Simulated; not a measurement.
# Si2Ru2U, PBE +U: a self-consistent calculation at fixed positions

Program: an electronic-structure code (development build), plane waves with its own PAW datasets. The cell matches entry 1539651 of the Crystallography Open Database, at 1.014 times its volume per atom.

## Input

Lengths are in Å, energies in eV and positions fractional. Keys for the starting density, mixing and convergence are left out.

```yaml
crystal:
  lattice:
    - [-2.08072721, 2.08072721, 4.80194867]
    - [2.08072721, -2.08072721, 4.80194867]
    - [2.08072721, 2.08072721, -4.80194867]
  atoms:
    - { symbol: Si, position: [0.371, 0.371, 0.0] }
    - { symbol: Si, position: [0.629, 0.629, 0.0] }
    - { symbol: Ru, position: [0.75, 0.25, 0.5] }
    - { symbol: Ru, position: [0.25, 0.75, 0.5] }
    - { symbol: U, position: [0.0, 0.0, 0.0] }
kpoints:
  mp_grid: { grid: [5, 5, 6], shift: [0.0, 0.0, 0.0] }
magnetization:
  spin_polarized: true
scf:
  occupations: { method: fermi_dirac, width: 0.0278 }
hamiltonian:
  pseudopotentials: { kind: paw }
  xc: pbe
  hubbard:
    projectors: all-electron-ortho-atomic
    sites: [{ species: Ru, l: d, u_eff: 2.42 }]
basis:
  ecutwfc: 420
```

## Result

- Free energy: -27118.4177 eV per cell, -5423.6835 eV per atom (its zero depends on the PAW datasets)
- Energy extrapolated to zero smearing: -27118.4119 eV per cell
- Valence electrons: 54
- k-points at the start of the run: 48
- Spin: collinear
- Total spin moment of the cell: about 1.9 μB

Electrons near each atom are the smooth valence density's integral over a sphere (radii in Å: Si 1.40, Ru 1.40, U 1.40). The spheres may overlap, only waves up to 11 Å⁻¹ are summed, and the values aren't ionic charges. The spin moments are the program's own, from other spheres that don't overlap.

| Atom | Electrons | Spin moment, μB |
|---|---|---|
| Si 1 | 3.98 | -0.01 |
| Si 2 | 3.98 | -0.01 |
| Ru 3 | 15.55 | -0.12 |
| Ru 4 | 15.55 | -0.12 |
| U 5 | 10.79 | 1.92 |

Long-wave Fourier components of the smooth valence density, as the integral over the cell of the density times exp(-iG·r), in electrons:

| h k l | d, Å | Re | Im |
|---|---|---|---|
| 1 1 -1 | 4.802 | -17.0 | 0.00 |
| 0 1 0 | 3.818 | 5.05 | 0.00 |
| 0 1 -1 | 3.818 | 5.05 | 0.00 |
| 1 0 0 | 3.818 | 5.05 | 0.00 |
| 1 0 -1 | 3.818 | 5.05 | 0.00 |
| 0 0 1 | 2.943 | -11.8 | 0.00 |
| 1 -1 0 | 2.943 | -11.8 | 0.00 |
| 1 2 -2 | 2.537 | 4.83 | 0.00 |
| 1 2 -1 | 2.537 | 4.83 | 0.00 |
| 2 1 -2 | 2.537 | 4.83 | 0.00 |
| 2 1 -1 | 2.537 | 4.83 | 0.00 |
| 0 2 -1 | 2.509 | 19.8 | 0.00 |
| 1 1 0 | 2.509 | 19.8 | 0.00 |
| 1 1 -2 | 2.509 | 19.8 | 0.00 |

This state isn't known to be the ground state. An open f shell has many self-consistent states, and a run often ends in a higher one.
